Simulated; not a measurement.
# Cr2P8, a composed functional: a self-consistent calculation at fixed positions

Program: an electronic-structure code (development build), plane waves with its own PAW datasets. The cell is a known structure type with other elements put in, at an estimated volume. It was generated, and needn't be a real material.

## Input

Lengths are in Å, energies in eV and positions fractional. Keys for the starting density, mixing and convergence are left out.

```yaml
crystal:
  lattice:
    - [5.08701953, 0.0, 0.0]
    - [0.0, 5.00979648, 0.0]
    - [1.21655061, 0.0, 7.29326958]
  atoms:
    - { symbol: Cr, position: [0.0, 0.0, 0.0] }
    - { symbol: Cr, position: [0.0, 0.5, 0.5] }
    - { symbol: P, position: [0.259, 0.295, 0.75] }
    - { symbol: P, position: [0.741, 0.795, 0.75] }
    - { symbol: P, position: [0.741, 0.705, 0.25] }
    - { symbol: P, position: [0.259, 0.205, 0.25] }
    - { symbol: P, position: [0.398, 0.897, 0.403] }
    - { symbol: P, position: [0.602, 0.397, 0.097] }
    - { symbol: P, position: [0.602, 0.103, 0.597] }
    - { symbol: P, position: [0.398, 0.603, 0.903] }
kpoints:
  mp_grid: { grid: [4, 4, 3], shift: [0.0, 0.5, 0.5] }
magnetization:
  spin_polarized: false
scf:
  occupations: { method: gaussian, width: 0.0509 }
  lower_state_search: "off"
hamiltonian:
  pseudopotentials: { kind: paw }
  xc: { exchange: { rpw86: 0.71, rpbe: 0.29 }, correlation: lyp }
basis:
  ecutwfc: 420
```

## Result

- Free energy: -12924.6604 eV per cell, -1292.4660 eV per atom (its zero depends on the PAW datasets)
- Energy extrapolated to zero smearing: -12924.6371 eV per cell
- Valence electrons: 68
- k-points at the start of the run: 14
- Spin: not polarised

Electrons near each atom are the smooth valence density's integral over a sphere (radii in Å: Cr 1.40, P 1.39). The spheres may overlap, only waves up to 11 Å⁻¹ are summed, and the values aren't ionic charges.

| Atom | Electrons |
|---|---|
| Cr 1 | 13.02 |
| Cr 2 | 13.02 |
| P 3 | 4.93 |
| P 4 | 4.93 |
| P 5 | 4.93 |
| P 6 | 4.93 |
| P 7 | 5.05 |
| P 8 | 5.05 |
| P 9 | 5.05 |
| P 10 | 5.05 |

Long-wave Fourier components of the smooth valence density, as the integral over the cell of the density times exp(-iG·r), in electrons:

| h k l | d, Å | Re | Im |
|---|---|---|---|
| 1 0 0 | 5.018 | 12.2 | 0.00 |
| 0 1 1 | 4.129 | 14.8 | 0.00 |
| 0 1 -1 | 4.129 | 14.8 | 0.00 |
| 0 0 2 | 3.647 | 14.3 | 0.00 |
| 1 1 0 | 3.545 | -5.84 | 0.00 |
| 1 -1 0 | 3.545 | 5.84 | 0.00 |
| 1 1 1 | 3.345 | 19.7 | 0.00 |
| 1 -1 1 | 3.345 | 19.7 | 0.00 |
| 1 0 2 | 3.212 | 22.4 | 0.00 |
| 1 1 -1 | 3.052 | 26.9 | 0.00 |
| 1 -1 -1 | 3.052 | 26.9 | 0.00 |
| 0 1 2 | 2.948 | -3.82 | 0.00 |
| 0 1 -2 | 2.948 | 3.82 | 0.00 |
| 1 0 -2 | 2.743 | 13.0 | 0.00 |

This state isn't known to be the ground state. Spin polarisation was switched off, and a magnetic state may lie much lower.
